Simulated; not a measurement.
# MnSb2O6, PBE +U: a self-consistent calculation at fixed positions

Program: an electronic-structure code (development build), plane waves with its own PAW datasets. The cell is strained, with displaced atoms. It was generated, and needn't be a real material.

## Input

Lengths are in Å, energies in eV and positions fractional. Keys for the starting density, mixing and convergence are left out.

```yaml
crystal:
  lattice:
    - [5.163179, -0.049066, 0.186326]
    - [-2.624077, 4.495736, 0.058414]
    - [0.166868, 0.156748, 4.601771]
  atoms:
    - { symbol: Mn, position: [0.965958, 0.939712, 0.990988] }
    - { symbol: Sb, position: [0.356242, 0.710165, 0.503323] }
    - { symbol: Sb, position: [0.726446, 0.350811, 0.499919] }
    - { symbol: O, position: [0.369715, 0.975901, 0.261916] }
    - { symbol: O, position: [0.991637, 0.363045, 0.192041] }
    - { symbol: O, position: [0.688407, 0.63875, 0.259215] }
    - { symbol: O, position: [0.01473, 0.667724, 0.728105] }
    - { symbol: O, position: [0.677298, 0.008986, 0.725439] }
    - { symbol: O, position: [0.330512, 0.326254, 0.755304] }
kpoints:
  mp_grid: { grid: [4, 4, 4], shift: [0.0, 0.5, 0.0] }
magnetization:
  spin_polarized: true
scf:
  occupations: { method: fermi_dirac }
hamiltonian:
  pseudopotentials: { kind: paw }
  xc: pbe
  hubbard:
    projectors: all-electron-ortho-atomic
    sites:
      - { species: Mn, l: d, u_eff: 3.33 }
      - { species: O, l: p, u_eff: 0.0 }
    v: [{ species: [Mn, O], l: [d, p], v: 1.54, r_cut: 2.212 }]
basis:
  ecutwfc: 420
```

## Result

- Free energy: -20265.4636 eV per cell, -2251.7182 eV per atom (its zero depends on the PAW datasets)
- Energy extrapolated to zero smearing: -20265.4545 eV per cell
- Valence electrons: 81
- k-points at the start of the run: 32
- Spin: collinear
- Total spin moment of the cell: about 5.0 μB

Electrons near each atom are the smooth valence density's integral over a sphere (radii in Å: Mn 1.40, Sb 1.40, O 0.95). The spheres may overlap, only waves up to 11 Å⁻¹ are summed, and the values aren't ionic charges. The spin moments are the program's own, from other spheres that don't overlap.

| Atom | Electrons | Spin moment, μB |
|---|---|---|
| Mn 1 | 14.53 | 3.70 |
| Sb 2 | 14.25 | 0.01 |
| Sb 3 | 14.05 | 0.01 |
| O 4 | 5.86 | 0.03 |
| O 5 | 5.68 | 0.05 |
| O 6 | 5.82 | 0.04 |
| O 7 | 5.88 | 0.03 |
| O 8 | 5.80 | 0.03 |
| O 9 | 5.58 | 0.04 |

Long-wave Fourier components of the smooth valence density, as its integral over the cell times exp(-iG·r), in electrons:

| h k l | d, Å | Re | Im |
|---|---|---|---|
| 0 0 1 | 4.585 | -10.4 | 1.06 |
| 1 -1 0 | 4.507 | -5.72 | -1.96 |
| 0 1 0 | 4.463 | 0.63 | 6.72 |
| 1 0 0 | 4.419 | 3.49 | 5.74 |
| 1 0 1 | 3.348 | 21.0 | 1.17 |
| 0 1 1 | 3.314 | 17.0 | 2.23 |
| 1 -1 1 | 3.262 | 21.2 | 1.35 |
| 1 -1 -1 | 3.168 | 23.4 | -3.68 |
| 0 1 -1 | 3.093 | 14.5 | -1.59 |
| 1 0 -1 | 3.038 | 16.8 | -1.48 |
| 1 -2 0 | 2.602 | 9.75 | -0.50 |
| 2 -1 0 | 2.576 | 13.5 | -3.34 |
| 1 1 0 | 2.551 | 9.50 | -0.73 |
| 1 1 1 | 2.326 | -24.4 | 11.0 |

This state isn't known to be the ground state.
